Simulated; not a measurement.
# Ca2Pb6, PBE: a self-consistent calculation at fixed positions

Program: an electronic-structure code (development build), plane waves with its own PAW datasets. The cell is strained, with displaced atoms. It was generated, and needn't be a real material.

## Input

Lengths are in Å, energies in eV and positions fractional. Keys for the starting density, mixing and convergence are left out.

```yaml
crystal:
  lattice:
    - [9.730218, -0.037481, 0.057803]
    - [-0.018741, 4.852767, 0.013858]
    - [0.028901, 0.013858, 4.881163]
  atoms:
    - { symbol: Ca, position: [0.978956, 0.095953, 0.998462] }
    - { symbol: Ca, position: [0.513714, 0.977559, 0.049588] }
    - { symbol: Pb, position: [0.963978, 0.562355, 0.498755] }
    - { symbol: Pb, position: [0.440291, 0.533174, 0.552714] }
    - { symbol: Pb, position: [0.285145, 0.980048, 0.46028] }
    - { symbol: Pb, position: [0.787151, 0.926952, 0.449151] }
    - { symbol: Pb, position: [0.228181, 0.465495, 0.941116] }
    - { symbol: Pb, position: [0.763245, 0.519914, 0.026404] }
kpoints:
  mp_grid: { grid: [2, 4, 4], shift: [0.5, 0.5, 0.5] }
magnetization:
  spin_polarized: false
scf:
  occupations: { method: fermi_dirac }
  lower_state_search: "off"
hamiltonian:
  pseudopotentials: { kind: paw }
  xc: pbe
basis:
  ecutwfc: 420
```

## Result

- Free energy: -75070.7583 eV per cell, -9383.8448 eV per atom (its zero depends on the PAW datasets)
- Energy extrapolated to zero smearing: -75070.7141 eV per cell
- Valence electrons: 104
- k-points at the start of the run: 16
- Spin: not polarised

Electrons near each atom are the smooth valence density's integral over a sphere (radii in Å: Ca 1.40, Pb 1.40). The spheres may overlap, only waves up to 11 Å⁻¹ are summed, and the values aren't ionic charges.

| Atom | Electrons |
|---|---|
| Ca 1 | 8.54 |
| Ca 2 | 8.44 |
| Pb 3 | 12.26 |
| Pb 4 | 12.20 |
| Pb 5 | 12.16 |
| Pb 6 | 12.32 |
| Pb 7 | 12.08 |
| Pb 8 | 12.16 |

Long-wave Fourier components of the smooth valence density, as its integral over the cell times exp(-iG·r), in electrons:

| h k l | d, Å | Re | Im |
|---|---|---|---|
| 1 0 0 | 9.729 | 3.57 | 0.22 |
| 0 0 1 | 4.881 | -6.12 | -2.80 |
| 2 0 0 | 4.865 | -7.89 | 20.9 |
| 0 1 0 | 4.853 | -7.50 | 8.13 |
| 1 0 1 | 4.384 | 8.80 | 2.92 |
| 1 -1 0 | 4.356 | 2.78 | 4.47 |
| 1 0 -1 | 4.342 | -5.88 | 4.27 |
| 1 1 0 | 4.329 | -9.51 | -1.02 |
| 2 0 1 | 3.466 | -2.13 | -13.7 |
| 0 1 1 | 3.451 | -2.92 | -23.6 |
| 2 -1 0 | 3.449 | 3.80 | 1.03 |
| 0 1 -1 | 3.431 | -6.97 | -2.25 |
| 2 0 -1 | 3.425 | -4.10 | -19.3 |
| 2 1 0 | 3.422 | -4.83 | -2.82 |

This state isn't known to be the ground state.
